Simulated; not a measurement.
# Tl2Se4Al2, PBE: a self-consistent calculation at fixed positions

Program: an electronic-structure code (development build), plane waves with its own PAW datasets. The cell is strained, with displaced atoms. It was generated, and needn't be a real material.

## Input

Lengths are in Å, energies in eV and positions fractional. Keys for the starting density, mixing and convergence are left out.

```yaml
crystal:
  lattice:
    - [-0.031982, 0.038963, 6.381641]
    - [4.082042, -4.020358, 3.145219]
    - [4.146263, 4.052597, -3.186333]
  atoms:
    - { symbol: Tl, position: [0.228597, 0.015758, 0.998288] }
    - { symbol: Tl, position: [0.786724, 0.013428, 0.050397] }
    - { symbol: Se, position: [0.768731, 0.438093, 0.895278] }
    - { symbol: Se, position: [0.12166, 0.195555, 0.486193] }
    - { symbol: Se, position: [0.363595, 0.493154, 0.177621] }
    - { symbol: Se, position: [0.854839, 0.828875, 0.52554] }
    - { symbol: Al, position: [0.732917, 0.526321, 0.495852] }
    - { symbol: Al, position: [0.299195, 0.480157, 0.511814] }
kpoints:
  mp_grid: { grid: [4, 3, 3], shift: [0.5, 0.0, 0.5] }
magnetization:
  spin_polarized: false
scf:
  occupations: { method: fermi_dirac }
  lower_state_search: "off"
hamiltonian:
  pseudopotentials: { kind: paw }
  xc: pbe
basis:
  ecutwfc: 420
```

## Result

- Free energy: -45844.1111 eV per cell, -5730.5139 eV per atom (its zero depends on the PAW datasets)
- Energy extrapolated to zero smearing: -45844.1106 eV per cell
- Valence electrons: 96
- k-points at the start of the run: 18
- Spin: not polarised

Electrons near each atom are the smooth valence density's integral over a sphere (radii in Å: Tl 1.40, Se 1.40, Al 1.40). The spheres may overlap, only waves up to 11 Å⁻¹ are summed, and the values aren't ionic charges.

| Atom | Electrons |
|---|---|
| Tl 1 | 11.20 |
| Tl 2 | 11.20 |
| Se 3 | 14.94 |
| Se 4 | 15.07 |
| Se 5 | 15.07 |
| Se 6 | 15.02 |
| Al 7 | 2.20 |
| Al 8 | 1.87 |

Long-wave Fourier components of the smooth valence density, as its integral over the cell times exp(-iG·r), in electrons:

| h k l | d, Å | Re | Im |
|---|---|---|---|
| 0 0 1 | 5.800 | 6.38 | -6.15 |
| 0 1 0 | 5.753 | 1.73 | -8.73 |
| 1 0 -1 | 5.067 | 0.19 | -4.63 |
| 1 0 0 | 5.045 | 14.0 | 4.62 |
| 1 1 0 | 5.018 | 4.63 | -3.00 |
| 1 1 -1 | 4.985 | 3.32 | 0.15 |
| 0 1 1 | 4.114 | -6.18 | -2.63 |
| 0 1 -1 | 4.056 | -5.15 | -6.84 |
| 1 0 -2 | 3.193 | 30.9 | 2.05 |
| 1 -1 -1 | 3.193 | -36.2 | 2.16 |
| 2 1 -1 | 3.191 | 27.7 | -5.33 |
| 1 1 1 | 3.184 | 31.3 | -10.9 |
| 1 0 1 | 3.177 | -28.8 | 11.0 |
| 1 -1 0 | 3.174 | 26.6 | 1.58 |

This state isn't known to be the ground state.
